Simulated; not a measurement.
# Dy6Au2O6, PBE: a self-consistent calculation at fixed positions

Program: an electronic-structure code (development build), plane waves with its own PAW datasets. The cell is a known structure type with other elements put in, then strained and with its atoms displaced. It was generated, and needn't be a real material.

## Input

Lengths are in Å, energies in eV and positions fractional. Keys for the starting density, mixing and convergence are left out.

```yaml
crystal:
  lattice:
    - [0.056768, 3.720429, -0.004228]
    - [6.229486, -1.76355, 0.054376]
    - [-0.984228, 1.857181, -9.919214]
  atoms:
    - { symbol: Dy, position: [0.092632, 0.783262, 0.55332] }
    - { symbol: Dy, position: [0.877078, 0.20913, 0.449435] }
    - { symbol: Dy, position: [0.343373, 0.857072, 0.218256] }
    - { symbol: Dy, position: [0.664598, 0.113535, 0.798777] }
    - { symbol: Dy, position: [0.837561, 0.640536, 0.89159] }
    - { symbol: Dy, position: [0.11532, 0.353143, 0.07972] }
    - { symbol: Au, position: [0.392783, 0.432723, 0.66397] }
    - { symbol: Au, position: [0.657462, 0.579413, 0.314733] }
    - { symbol: O, position: [0.298172, 0.033078, 0.420042] }
    - { symbol: O, position: [0.670235, 0.967392, 0.58977] }
    - { symbol: O, position: [0.275564, 0.68877, 0.023344] }
    - { symbol: O, position: [0.656244, 0.34826, 0.995677] }
    - { symbol: O, position: [0.906168, 0.057627, 0.191084] }
    - { symbol: O, position: [0.031708, 0.935487, 0.793679] }
kpoints:
  mp_grid: { grid: [5, 3, 2], shift: [0.0, 0.0, 0.0] }
magnetization:
  spin_polarized: false
scf:
  occupations: { method: fermi_dirac }
  lower_state_search: "off"
hamiltonian:
  pseudopotentials: { kind: paw }
  xc: pbe
basis:
  ecutwfc: 420
```

## Result

- Free energy: -93332.8704 eV per cell, -6666.6336 eV per atom (its zero depends on the PAW datasets)
- Energy extrapolated to zero smearing: -93330.8246 eV per cell
- Valence electrons: 194
- k-points at the start of the run: 16
- Spin: not polarised

Electrons near each atom are the smooth valence density's integral over a sphere (radii in Å: Dy 1.40, Au 1.40, O 0.95). The spheres may overlap, only waves up to 11 Å⁻¹ are summed, and the values aren't ionic charges.

| Atom | Electrons |
|---|---|
| Dy 1 | 18.14 |
| Dy 2 | 18.15 |
| Dy 3 | 18.26 |
| Dy 4 | 18.29 |
| Dy 5 | 18.15 |
| Dy 6 | 18.38 |
| Au 7 | 17.91 |
| Au 8 | 17.94 |
| O 9 | 5.80 |
| O 10 | 5.77 |
| O 11 | 5.74 |
| O 12 | 5.84 |
| O 13 | 5.66 |
| O 14 | 5.76 |

Long-wave Fourier components of the smooth valence density, as its integral over the cell times exp(-iG·r), in electrons:

| h k l | d, Å | Re | Im |
|---|---|---|---|
| 0 0 1 | 9.908 | -6.33 | 1.30 |
| 0 1 0 | 6.218 | -3.47 | 4.00 |
| 0 1 -1 | 5.548 | -24.0 | -2.40 |
| 0 1 1 | 5.024 | -9.88 | -0.86 |
| 0 0 2 | 4.954 | -1.34 | -0.15 |
| 0 1 -2 | 4.101 | -9.63 | -12.4 |
| 0 1 2 | 3.683 | -14.1 | -5.63 |
| 1 0 0 | 3.554 | 8.67 | 8.63 |
| 1 0 1 | 3.518 | -12.6 | -0.09 |
| 1 -1 1 | 3.499 | 7.00 | 8.90 |
| 1 -1 0 | 3.458 | -10.0 | -0.90 |
| 0 0 3 | 3.303 | -12.6 | 4.09 |
| 1 0 -1 | 3.196 | 14.7 | 1.54 |
| 1 -1 2 | 3.160 | 15.9 | 1.02 |

This state isn't known to be the ground state.
